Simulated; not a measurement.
# NbCuN2, r2SCAN0: a self-consistent calculation at fixed positions

Program: an electronic-structure code (development build), plane waves with its own PAW datasets. The cell is a known structure type with other elements put in, then strained and with its atoms displaced. It was generated, and needn't be a real material.

## Input

Lengths are in Å, energies in eV and positions fractional. Keys for the starting density, mixing and convergence are left out.

```yaml
crystal:
  lattice:
    - [3.296698, 0.046577, -0.036842]
    - [-1.608012, 2.749744, -0.048754]
    - [-0.095179, -1.992456, 5.84146]
  atoms:
    - { symbol: Nb, position: [0.510811, 0.003045, 0.509258], spin: 1.0 }
    - { symbol: Cu, position: [0.998241, 0.015653, 0.009155], spin: 1.0 }
    - { symbol: "N", position: [0.13666, 0.239767, 0.354846] }
    - { symbol: "N", position: [0.875048, 0.765032, 0.639809] }
kpoints:
  mp_grid: { grid: [4, 4, 2], shift: [0, 0, 0] }
magnetization:
  spin_polarized: true
scf:
  occupations: { method: gaussian, width: 0.1488 }
hamiltonian:
  pseudopotentials: { kind: paw }
  xc: r2scan0
basis:
  ecutwfc: 500
```

## Result

The hybrid ran on the mesh above. Its free energy and density were then corrected to a 6×7×3 mesh, by adding the change that an r2SCAN run showed between the two meshes.

- Free energy: -11961.7613 eV per cell, -2990.4403 eV per atom (its zero depends on the PAW datasets)
- Valence electrons: 42
- k-points at the start of the run: 20
- Spin: collinear, with every site's spin moment under 0.01 μB

Electrons near each atom are the smooth valence density's integral over a sphere (radii in Å: Nb 1.40, Cu 1.40, N 1.02). The spheres may overlap, only waves up to 11 Å⁻¹ are summed, and the values aren't ionic charges.

| Atom | Electrons |
|---|---|
| Nb 1 | 11.88 |
| Cu 2 | 18.39 |
| N 3 | 5.10 |
| N 4 | 5.17 |

Long-wave Fourier components of the smooth valence density, as its integral over the cell times exp(-iG·r), in electrons:

| h k l | d, Å | Re | Im |
|---|---|---|---|
| 0 0 1 | 5.790 | 1.26 | -0.53 |
| 0 0 2 | 2.895 | 19.2 | -2.47 |
| 1 0 0 | 2.809 | 12.6 | 0.41 |
| 1 -1 0 | 2.760 | 13.1 | 1.72 |
| 1 0 -1 | 2.759 | 20.9 | 0.84 |
| 0 1 -1 | 2.756 | 12.8 | -0.96 |
| 1 -1 1 | 2.668 | 19.4 | 0.11 |
| 0 1 0 | 2.603 | 19.6 | -1.43 |
| 0 1 -2 | 2.388 | 12.5 | 0.96 |
| 1 -1 -1 | 2.346 | 12.2 | 2.37 |
| 1 0 1 | 2.346 | 12.2 | -1.09 |
| 1 0 -2 | 2.261 | 3.35 | 1.67 |
| 1 -1 2 | 2.186 | 4.21 | 0.59 |
| 0 1 1 | 2.116 | 3.94 | -1.55 |

This state isn't known to be the ground state.
